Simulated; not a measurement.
# O6Sr2CuTe, PBE: a self-consistent calculation at fixed positions

Program: an electronic-structure code (development build), plane waves with its own PAW datasets. The cell is a slab in vacuum. It was generated, and needn't be a real material.

## Input

Lengths are in Å, energies in eV and positions fractional. Keys for the starting density, mixing and convergence are left out.

```yaml
crystal:
  lattice:
    - [5.315531, 0.0, 0.0]
    - [-2.767869, 4.97715, 0.0]
    - [0.0, 0.0, 20.22514433]
  atoms:
    - { symbol: O, position: [0.23521, 0.258742, 0.40557901] }
    - { symbol: O, position: [0.476486, 0.570631, 0.51349795] }
    - { symbol: O, position: [0.952486, 0.514609, 0.49628056] }
    - { symbol: O, position: [0.017678, 0.811567, 0.60821171] }
    - { symbol: O, position: [0.442086, 0.068322, 0.50250469] }
    - { symbol: O, position: [0.720857, 0.690986, 0.40042681] }
    - { symbol: Sr, position: [0.892742, 0.013096, 0.50783667] }
    - { symbol: Sr, position: [0.257988, 0.750619, 0.39178829] }
    - { symbol: Cu, position: [0.257173, 0.662109, 0.56555927] }
    - { symbol: Te, position: [0.606723, 0.397205, 0.44831042] }
kpoints:
  mp_grid: { grid: [4, 4, 1], shift: [0.5, 0.5, 0.0] }
magnetization:
  spin_polarized: false
scf:
  occupations: { method: fermi_dirac }
hamiltonian:
  pseudopotentials: { kind: paw }
  xc: pbe
basis:
  ecutwfc: 420
efield:
  axis: 3
  dipole_correction: true
  amplitude: 0.04
```

## Result

- Free energy: -24094.6076 eV per cell, -2409.4608 eV per atom (its zero depends on the PAW datasets)
- Energy extrapolated to zero smearing: -24094.4970 eV per cell
- Valence electrons: 91
- k-points at the start of the run: 8
- Spin: not polarised

Electrons near each atom are the smooth valence density's integral over a sphere (radii in Å: O 0.95, Sr 1.40, Cu 1.40, Te 1.40). The spheres may overlap, only waves up to 11 Å⁻¹ are summed, and the values aren't ionic charges.

| Atom | Electrons |
|---|---|
| O 1 | 5.65 |
| O 2 | 5.76 |
| O 3 | 5.73 |
| O 4 | 5.34 |
| O 5 | 5.64 |
| O 6 | 5.82 |
| Sr 7 | 8.08 |
| Sr 8 | 7.99 |
| Cu 9 | 18.72 |
| Te 10 | 15.45 |

Long-wave Fourier components of the smooth valence density, as its integral over the cell times exp(-iG·r), in electrons:

| h k l | d, Å | Re | Im |
|---|---|---|---|
| 0 0 1 | 20.225 | -81.9 | -5.63 |
| 0 0 2 | 10.113 | 58.4 | 7.98 |
| 0 0 3 | 6.742 | -29.6 | -5.74 |
| 0 0 4 | 5.056 | 5.31 | 0.22 |
| 0 1 0 | 4.977 | -17.4 | 18.5 |
| 0 1 1 | 4.833 | 8.86 | -12.6 |
| 0 1 -1 | 4.833 | 23.2 | -17.3 |
| 1 -1 0 | 4.732 | -4.30 | -5.90 |
| 1 0 0 | 4.646 | -5.60 | -13.4 |
| 1 -1 1 | 4.607 | -0.28 | -2.15 |
| 1 -1 -1 | 4.607 | 8.75 | 11.8 |
| 1 0 1 | 4.528 | 11.2 | 17.0 |
| 1 0 -1 | 4.528 | 0.82 | 4.71 |
| 0 1 2 | 4.466 | 1.21 | 2.15 |

This state isn't known to be the ground state.
